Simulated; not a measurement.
# Cu4S8Pr4, PBE: a self-consistent calculation at fixed positions

Program: an electronic-structure code (development build), plane waves with its own PAW datasets. The cell is a known structure type with other elements put in, then strained and with its atoms displaced. It was generated, and needn't be a real material.

## Input

Lengths are in Å, energies in eV and positions fractional. Keys for the starting density, mixing and convergence are left out.

```yaml
crystal:
  lattice:
    - [14.170252, -0.842738, 0.259082]
    - [-0.249395, 4.139062, 0.023123]
    - [0.12115, 0.036538, 6.309586]
  atoms:
    - { symbol: Cu, position: [0.442391, 0.185177, 0.421536] }
    - { symbol: Cu, position: [0.062189, 0.744781, 0.859299] }
    - { symbol: Cu, position: [0.940275, 0.277574, 0.111875] }
    - { symbol: Cu, position: [0.560117, 0.774418, 0.602239] }
    - { symbol: S, position: [0.450605, 0.2639, 0.770146] }
    - { symbol: S, position: [0.047738, 0.698559, 0.276426] }
    - { symbol: S, position: [0.950573, 0.282, 0.731893] }
    - { symbol: S, position: [0.530167, 0.72, 0.228668] }
    - { symbol: Pr, position: [0.111561, 0.250016, 0.481223] }
    - { symbol: Pr, position: [0.350324, 0.7561, 0.994052] }
    - { symbol: Pr, position: [0.624989, 0.208697, 0.015536] }
    - { symbol: Pr, position: [0.879086, 0.69011, 0.511956] }
    - { symbol: S, position: [0.283086, 0.274155, 0.236251] }
    - { symbol: S, position: [0.215981, 0.77835, 0.719168] }
    - { symbol: S, position: [0.793105, 0.257191, 0.271329] }
    - { symbol: S, position: [0.685309, 0.732298, 0.789264] }
kpoints:
  mp_grid: { grid: [2, 5, 3], shift: [0.5, 0.5, 0.0] }
magnetization:
  spin_polarized: false
scf:
  occupations: { method: fermi_dirac }
  lower_state_search: "off"
hamiltonian:
  pseudopotentials: { kind: paw }
  xc: pbe
basis:
  ecutwfc: 420
```

## Result

- Free energy: -61471.8796 eV per cell, -3841.9925 eV per atom (its zero depends on the PAW datasets)
- Energy extrapolated to zero smearing: -61470.9547 eV per cell
- Valence electrons: 176
- k-points at the start of the run: 15
- Spin: not polarised

Electrons near each atom are the smooth valence density's integral over a sphere (radii in Å: Cu 1.40, S 1.32, Pr 1.40). The spheres may overlap, only waves up to 11 Å⁻¹ are summed, and the values aren't ionic charges.

| Atom | Electrons |
|---|---|
| Cu 1 | 18.33 |
| Cu 2 | 18.34 |
| Cu 3 | 18.45 |
| Cu 4 | 18.44 |
| S 5 | 5.40 |
| S 6 | 5.51 |
| S 7 | 5.50 |
| S 8 | 5.39 |
| Pr 9 | 10.51 |
| Pr 10 | 10.47 |
| Pr 11 | 10.48 |
| Pr 12 | 10.53 |
| S 13 | 5.39 |
| S 14 | 5.37 |
| S 15 | 5.40 |
| S 16 | 5.50 |

Long-wave Fourier components of the smooth valence density, as its integral over the cell times exp(-iG·r), in electrons:

| h k l | d, Å | Re | Im |
|---|---|---|---|
| 1 0 0 | 14.086 | 1.33 | -1.77 |
| 2 0 0 | 7.043 | 51.3 | -1.17 |
| 0 0 1 | 6.306 | -5.14 | 3.29 |
| 1 0 1 | 5.840 | 20.8 | -0.48 |
| 1 0 -1 | 5.674 | 17.1 | 1.39 |
| 2 0 1 | 4.791 | 17.4 | 2.57 |
| 3 0 0 | 4.695 | 3.14 | 4.15 |
| 2 0 -1 | 4.611 | -34.2 | -3.04 |
| 0 1 0 | 4.117 | 1.37 | 0.85 |
| 1 -1 0 | 4.085 | -18.6 | -1.60 |
| 3 0 1 | 3.837 | 45.0 | 8.17 |
| 1 1 0 | 3.830 | -12.5 | -5.32 |
| 2 -1 0 | 3.755 | -27.4 | -1.57 |
| 3 0 -1 | 3.698 | 38.6 | 3.65 |

This state isn't known to be the ground state.
